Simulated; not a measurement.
# S2CrNa, a composed functional: a self-consistent calculation at fixed positions

Program: an electronic-structure code (development build), plane waves with its own PAW datasets. The cell is a known structure type with other elements put in, at an estimated volume. It was generated, and needn't be a real material.

## Input

Lengths are in Å, energies in eV and positions fractional. Keys for the starting density, mixing and convergence are left out.

```yaml
crystal:
  lattice:
    - [0.0, 3.35850746, 0.0]
    - [3.12951866, -1.67925322, 0.0]
    - [-0.83063122, 1.67925322, -6.14865201]
  atoms:
    - { symbol: S, position: [0.278, 0.761, 0.205] }
    - { symbol: S, position: [0.722, 0.239, 0.795] }
    - { symbol: Cr, position: [0.0, 0.0, 0.0], spin: 3.0 }
    - { symbol: Na, position: [0.5, 0.5, 0.5] }
kpoints:
  mp_grid: { grid: [6, 6, 3], shift: [0, 0, 0] }
magnetization:
  spin_polarized: true
scf:
  occupations: { method: gaussian, width: 0.2746 }
hamiltonian:
  pseudopotentials: { kind: paw }
  xc:
    exchange: pbe
    correlation: pbe
    exx: { coeff: 0.181, omega: 0.324 }
basis:
  ecutwfc: 420
```

## Result

- Free energy: -6672.3405 eV per cell, -1668.0851 eV per atom (its zero depends on the PAW datasets)
- Energy extrapolated to zero smearing: -6672.3405 eV per cell
- Valence electrons: 35
- k-points at the start of the run: 56
- Spin: collinear
- Total spin moment of the cell: about 3.0 μB

Electrons near each atom are the smooth valence density's integral over a sphere (radii in Å: S 1.32, Cr 1.40, Na 1.40). The spheres may overlap, only waves up to 11 Å⁻¹ are summed, and the values aren't ionic charges. The spin moments are the program's own, from other spheres that don't overlap.

| Atom | Electrons | Spin moment, μB |
|---|---|---|
| S 1 | 5.58 | -0.05 |
| S 2 | 5.58 | -0.05 |
| Cr 3 | 13.61 | 2.69 |
| Na 4 | 8.44 | 0.00 |

Long-wave Fourier components of the smooth valence density, as the integral over the cell of the density times exp(-iG·r), in electrons:

| h k l | d, Å | Re | Im |
|---|---|---|---|
| 0 0 1 | 6.149 | 7.09 | 0.00 |
| 0 1 0 | 3.101 | 3.21 | 0.00 |
| 0 0 2 | 3.074 | 11.5 | 0.00 |
| 0 1 -1 | 2.931 | 10.9 | 0.00 |
| 1 0 0 | 2.914 | 1.69 | 0.00 |
| 1 -1 1 | 2.914 | 1.69 | 0.00 |
| 1 -1 0 | 2.831 | 10.7 | 0.00 |
| 1 0 1 | 2.831 | 10.7 | 0.00 |
| 0 1 1 | 2.631 | 18.9 | 0.00 |
| 1 0 -1 | 2.472 | 17.3 | 0.00 |
| 1 -1 2 | 2.472 | 17.3 | 0.00 |
| 1 0 2 | 2.327 | 0.69 | 0.00 |
| 1 -1 -1 | 2.327 | 0.69 | 0.00 |
| 0 1 2 | 2.050 | 2.28 | 0.00 |

This state isn't known to be the ground state. A hybrid can settle in a wrong state on a partly filled d or f shell, so these values are doubtful.
